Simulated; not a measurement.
# Yb, PBE: a self-consistent calculation at fixed positions

Program: an electronic-structure code (development build), plane waves with its own PAW datasets. The cell is a known structure type with other elements put in, then strained and with its atoms displaced. It was generated, and needn't be a real material.

## Input

Lengths are in Å, energies in eV and positions fractional. Keys for the starting density, mixing and convergence are left out.

```yaml
crystal:
  lattice:
    - [-0.024859, 2.544794, 2.493151]
    - [2.479459, -0.00414, 2.472432]
    - [2.470856, 2.515471, 0.004463]
  atoms:
    - { symbol: Yb, position: [0.078033, 0.029156, 0.930157] }
kpoints:
  mp_grid: { grid: [6, 6, 6], shift: [0.5, 0.5, 0.5] }
magnetization:
  spin_polarized: false
scf:
  occupations: { method: fermi_dirac, width: 0.073 }
  lower_state_search: "off"
hamiltonian:
  pseudopotentials: { kind: paw }
  xc: pbe
basis:
  ecutwfc: 420
```

## Result

- Free energy: -13794.9995 eV per cell, -13794.9995 eV per atom (its zero depends on the PAW datasets)
- Energy extrapolated to zero smearing: -13794.9819 eV per cell
- Valence electrons: 24
- k-points at the start of the run: 108
- Spin: not polarised

Electrons near each atom are the smooth valence density's integral over a sphere (radii in Å: Yb 1.40). The spheres may overlap, only waves up to 11 Å⁻¹ are summed, and the values aren't ionic charges.

| Atom | Electrons |
|---|---|
| Yb 1 | 22.07 |

Long-wave Fourier components of the smooth valence density, as its integral over the cell times exp(-iG·r), in electrons:

| h k l | d, Å | Re | Im |
|---|---|---|---|
| 1 0 0 | 2.915 | 14.2 | -7.59 |
| 0 1 0 | 2.883 | 15.7 | -2.92 |
| 1 1 1 | 2.877 | 15.5 | -3.72 |
| 0 0 1 | 2.870 | 14.5 | 6.78 |
| 1 0 1 | 2.532 | 14.7 | -0.76 |
| 0 1 1 | 2.487 | 14.1 | 3.68 |
| 1 1 0 | 2.480 | 11.4 | -9.06 |
| 1 -1 0 | 1.786 | 9.97 | -3.16 |
| 2 1 1 | 1.781 | 7.80 | -6.91 |
| 0 1 -1 | 1.763 | 8.36 | -5.99 |
| 1 1 2 | 1.763 | 10.1 | 2.08 |
| 1 0 -1 | 1.762 | 6.15 | -8.23 |
| 1 2 1 | 1.751 | 9.31 | -4.13 |
| 2 0 1 | 1.532 | 7.10 | -4.27 |

This state isn't known to be the ground state.
